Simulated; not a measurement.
# K2BeBr6, r2SCAN with spin-orbit coupling: a self-consistent calculation at fixed positions

Program: an electronic-structure code (development build), plane waves with its own PAW datasets. The cell is a known structure type with other elements put in, at an estimated volume. It was generated, and needn't be a real material.

## Input

Lengths are in Å, energies in eV and positions fractional. Keys for the starting density, mixing and convergence are left out.

```yaml
crystal:
  lattice:
    - [0.0, 5.232865, 5.232865]
    - [5.232865, 0.0, 5.232865]
    - [5.232865, 5.232865, 0.0]
  atoms:
    - { symbol: K, position: [0.25, 0.25, 0.25] }
    - { symbol: K, position: [0.75, 0.75, 0.75] }
    - { symbol: Be, position: [0.0, 0.0, 0.0] }
    - { symbol: Br, position: [0.7532, 0.2468, 0.2468] }
    - { symbol: Br, position: [0.2468, 0.7532, 0.2468] }
    - { symbol: Br, position: [0.2468, 0.7532, 0.7532] }
    - { symbol: Br, position: [0.7532, 0.2468, 0.7532] }
    - { symbol: Br, position: [0.2468, 0.2468, 0.7532] }
    - { symbol: Br, position: [0.7532, 0.7532, 0.2468] }
kpoints:
  mp_grid: { grid: [3, 3, 3], shift: [0.0, 0.0, 0.0] }
magnetization:
  noncollinear: true
  spin_orbit: true
scf:
  occupations: { method: fermi_dirac }
hamiltonian:
  pseudopotentials: { kind: paw_fr }
  xc: r2scan
basis:
  ecutwfc: 500
```

## Result

- Free energy: -19922.8801 eV per cell, -2213.6533 eV per atom (its zero depends on the PAW datasets)
- Energy extrapolated to zero smearing: -19922.7126 eV per cell
- Valence electrons: 62
- k-points at the start of the run: 4
- Spin: spinor wavefunctions, with every site's spin moment under 0.01 μB

Electrons near each atom are the smooth valence density's integral over a sphere (radii in Å: K 1.40, Be 1.31, Br 1.40). The spheres may overlap, only waves up to 11 Å⁻¹ are summed, and the values aren't ionic charges.

| Atom | Electrons |
|---|---|
| K 1 | 7.78 |
| K 2 | 7.78 |
| Be 3 | 1.24 |
| Br 4 | 5.97 |
| Br 5 | 5.97 |
| Br 6 | 5.97 |
| Br 7 | 5.97 |
| Br 8 | 5.97 |
| Br 9 | 5.97 |

Long-wave Fourier components of the smooth valence density, as its integral over the cell times exp(-iG·r), in electrons:

| h k l | d, Å | Re | Im |
|---|---|---|---|
| 0 0 1 | 6.042 | 1.97 | 0.00 |
| 0 1 0 | 6.042 | 1.97 | 0.00 |
| 1 0 0 | 6.042 | 1.97 | 0.00 |
| 1 1 1 | 6.042 | 1.97 | 0.00 |
| 0 1 1 | 5.233 | -2.37 | 0.00 |
| 1 0 1 | 5.233 | -2.37 | 0.00 |
| 1 1 0 | 5.233 | -2.37 | 0.00 |
| 0 1 -1 | 3.700 | 4.53 | 0.00 |
| 1 0 -1 | 3.700 | 4.53 | 0.00 |
| 1 1 2 | 3.700 | 4.53 | 0.00 |
| 1 2 1 | 3.700 | 4.53 | 0.00 |
| 1 -1 0 | 3.700 | 4.53 | 0.00 |
| 2 1 1 | 3.700 | 4.53 | 0.00 |
| 0 1 2 | 3.155 | 0.27 | 0.00 |

This state isn't known to be the ground state.
